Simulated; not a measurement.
# EuF2, r2SCANh: a self-consistent calculation at fixed positions

Program: an electronic-structure code (development build), plane waves with its own PAW datasets. The cell matches entry 1010395 of the Crystallography Open Database, at 1.007 times its volume per atom.

## Input

Lengths are in Å, energies in eV and positions fractional. Keys for the starting density, mixing and convergence are left out.

```yaml
crystal:
  lattice:
    - [0.0, 2.904737, 2.904737]
    - [2.904737, 0.0, 2.904737]
    - [2.904737, 2.904737, 0.0]
  atoms:
    - { symbol: Eu, position: [0.0, 0.0, 0.0], spin: 7.0 }
    - { symbol: F, position: [0.25, 0.25, 0.25] }
    - { symbol: F, position: [0.75, 0.75, 0.75] }
kpoints:
  mp_grid: { grid: [5, 5, 5], shift: [0, 0, 0] }
magnetization:
  spin_polarized: true
scf:
  occupations: { method: fermi_dirac }
hamiltonian:
  pseudopotentials: { kind: paw }
  xc: r2scanh
basis:
  ecutwfc: 500
```

## Result

- Free energy: -10405.0112 eV per cell, -3468.3371 eV per atom (its zero depends on the PAW datasets)
- Energy extrapolated to zero smearing: -10405.0110 eV per cell
- Valence electrons: 31
- k-points at the start of the run: 10
- Spin: collinear
- Total spin moment of the cell: about 7.0 μB

Electrons near each atom are the smooth valence density's integral over a sphere (radii in Å: Eu 1.40, F 0.96). The spheres may overlap, only waves up to 11 Å⁻¹ are summed, and the values aren't ionic charges. The spin moments are the program's own, from other spheres that don't overlap.

| Atom | Electrons | Spin moment, μB |
|---|---|---|
| Eu 1 | 14.84 | 6.81 |
| F 2 | 6.76 | -0.01 |
| F 3 | 6.76 | -0.01 |

Long-wave Fourier components of the smooth valence density, as its integral over the cell times exp(-iG·r), in electrons:

| h k l | d, Å | Re | Im |
|---|---|---|---|
| 1 1 1 | 3.354 | 10.8 | 0.00 |
| 0 0 1 | 3.354 | 10.8 | 0.00 |
| 0 1 0 | 3.354 | 10.8 | 0.00 |
| 1 0 0 | 3.354 | 10.8 | 0.00 |
| 0 1 1 | 2.905 | -1.35 | 0.00 |
| 1 0 1 | 2.905 | -1.35 | 0.00 |
| 1 1 0 | 2.905 | -1.35 | 0.00 |
| 0 1 -1 | 2.054 | 14.7 | 0.00 |
| 1 0 -1 | 2.054 | 14.7 | 0.00 |
| 1 1 2 | 2.054 | 14.7 | 0.00 |
| 1 2 1 | 2.054 | 14.7 | 0.00 |
| 1 -1 0 | 2.054 | 14.7 | 0.00 |
| 2 1 1 | 2.054 | 14.7 | 0.00 |
| 0 1 2 | 1.752 | 4.81 | 0.00 |

This state isn't known to be the ground state.
